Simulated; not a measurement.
# Cu2Se4Ga2, PBE: a self-consistent calculation at fixed positions

Program: an electronic-structure code (development build), plane waves with its own PAW datasets. The cell is a known structure type with other elements put in, then strained and with its atoms displaced. It was generated, and needn't be a real material.

## Input

Lengths are in Å, energies in eV and positions fractional. Keys for the starting density, mixing and convergence are left out.

```yaml
crystal:
  lattice:
    - [-0.037118, 5.63173, -0.012036]
    - [5.648295, -0.037118, 0.012133]
    - [2.793534, 2.809263, -5.621542]
  atoms:
    - { symbol: Cu, position: [0.03586, 0.996057, 0.995804] }
    - { symbol: Cu, position: [0.726239, 0.190285, 0.518934] }
    - { symbol: Se, position: [0.33124, 0.322121, 0.747013] }
    - { symbol: Se, position: [0.65319, 0.155191, 0.212063] }
    - { symbol: Se, position: [0.799271, 0.860602, 0.758638] }
    - { symbol: Se, position: [0.169764, 0.562753, 0.272438] }
    - { symbol: Ga, position: [0.566107, 0.507697, 0.990088] }
    - { symbol: Ga, position: [0.2531, 0.723981, 0.469964] }
kpoints:
  mp_grid: { grid: [4, 4, 3], shift: [0.0, 0.0, 0.0] }
magnetization:
  spin_polarized: false
scf:
  occupations: { method: fermi_dirac }
  lower_state_search: "off"
hamiltonian:
  pseudopotentials: { kind: paw }
  xc: pbe
basis:
  ecutwfc: 420
```

## Result

- Free energy: -42691.9476 eV per cell, -5336.4935 eV per atom (its zero depends on the PAW datasets)
- Energy extrapolated to zero smearing: -42691.9412 eV per cell
- Valence electrons: 128
- k-points at the start of the run: 26
- Spin: not polarised

Electrons near each atom are the smooth valence density's integral over a sphere (radii in Å: Cu 1.40, Se 1.40, Ga 1.40). The spheres may overlap, only waves up to 11 Å⁻¹ are summed, and the values aren't ionic charges.

| Atom | Electrons |
|---|---|
| Cu 1 | 18.71 |
| Cu 2 | 18.79 |
| Se 3 | 15.37 |
| Se 4 | 15.23 |
| Se 5 | 15.59 |
| Se 6 | 15.29 |
| Ga 7 | 12.78 |
| Ga 8 | 12.15 |

Long-wave Fourier components of the smooth valence density, as its integral over the cell times exp(-iG·r), in electrons:

| h k l | d, Å | Re | Im |
|---|---|---|---|
| 0 0 1 | 5.622 | 2.16 | 1.71 |
| 0 1 0 | 5.056 | 8.28 | -12.0 |
| 1 0 1 | 5.044 | 0.55 | -1.93 |
| 0 1 1 | 5.038 | 5.69 | 12.1 |
| 1 0 0 | 5.027 | -0.01 | 6.76 |
| 1 -1 0 | 4.014 | 1.25 | 9.60 |
| 1 1 1 | 3.962 | 4.73 | -32.2 |
| 1 -1 1 | 3.276 | 49.5 | 30.3 |
| 1 -1 -1 | 3.258 | 42.4 | -55.9 |
| 1 1 0 | 3.238 | 35.6 | 42.7 |
| 1 1 2 | 3.238 | 57.4 | -38.4 |
| 0 1 -1 | 3.129 | 5.17 | -3.67 |
| 1 0 2 | 3.126 | 18.3 | 11.7 |
| 0 1 2 | 3.117 | -1.72 | -5.64 |

This state isn't known to be the ground state.
